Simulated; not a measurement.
# NaOCNCr, B3LYP: a self-consistent calculation at fixed positions

Program: an electronic-structure code (development build), plane waves with its own PAW datasets. The cell is a crystal's, with a point defect. It was generated, and needn't be a real material.

## Input

Lengths are in Å, energies in eV and positions fractional. Keys for the starting density, mixing and convergence are left out.

```yaml
crystal:
  lattice:
    - [1.264725, -3.64369, -0.045211]
    - [-0.012057, 1.997599, -3.299799]
    - [4.663503, 3.668923, 0.082581]
  atoms:
    - { symbol: Na, position: [0.482039, 0.490556, 0.490768] }
    - { symbol: O, position: [0.924917, 0.090939, 0.750026] }
    - { symbol: C, position: [0.99534, 0.993897, 0.982866] }
    - { symbol: "N", position: [0.088357, 0.96151, 0.216114] }
    - { symbol: Cr, position: [0.709825, 0.366641, 0.058176], spin: 3.0 }
kpoints:
  mp_grid: { grid: [3, 3, 2], shift: [0, 0, 0] }
magnetization:
  spin_polarized: true
scf:
  occupations: { method: fermi_dirac }
hamiltonian:
  pseudopotentials: { kind: paw }
  xc: b3lyp
basis:
  ecutwfc: 420
```

## Result

The hybrid ran on the mesh above. Its free energy and density were then corrected to a 5×5×3 mesh, by adding the change that a BLYP run showed between the two meshes.

- Free energy: -6077.4016 eV per cell, -1215.4803 eV per atom (its zero depends on the PAW datasets)
- Valence electrons: 38
- k-points at the start of the run: 10
- Spin: collinear
- Total spin moment of the cell: about 4.5 μB

Electrons near each atom are the smooth valence density's integral over a sphere (radii in Å: Na 1.40, O 0.95, C 1.06, N 1.02, Cr 1.40). The spheres may overlap, only waves up to 11 Å⁻¹ are summed, and the values aren't ionic charges. The spin moments are the program's own, from other spheres that don't overlap.

| Atom | Electrons | Spin moment, μB |
|---|---|---|
| Na 1 | 8.23 | 0.00 |
| O 2 | 5.88 | 0.03 |
| C 3 | 5.12 | -0.08 |
| N 4 | 5.17 | 0.01 |
| Cr 5 | 13.24 | 3.37 |

Long-wave Fourier components of the smooth valence density, as its integral over the cell times exp(-iG·r), in electrons:

| h k l | d, Å | Re | Im |
|---|---|---|---|
| 0 0 1 | 5.518 | 7.64 | -3.38 |
| 0 1 0 | 3.328 | -3.77 | -9.38 |
| 1 0 0 | 3.304 | 0.38 | 9.22 |
| 1 -1 -1 | 3.250 | 0.44 | -10.4 |
| 1 0 -1 | 3.149 | 7.93 | 6.73 |
| 0 1 1 | 3.108 | 4.18 | -2.52 |
| 1 -1 0 | 3.086 | 8.33 | -6.41 |
| 0 0 2 | 2.759 | 7.88 | -6.21 |
| 0 1 -1 | 2.647 | 2.71 | -8.51 |
| 1 0 1 | 2.599 | 6.07 | 10.7 |
| 1 -1 -2 | 2.582 | 6.16 | -9.98 |
| 1 0 -2 | 2.385 | -16.0 | 4.87 |
| 1 -1 1 | 2.350 | -15.5 | -5.63 |
| 0 1 2 | 2.341 | -17.4 | -1.10 |

This state isn't known to be the ground state. A hybrid can settle in a wrong state on a partly filled d or f shell, so these values are doubtful.
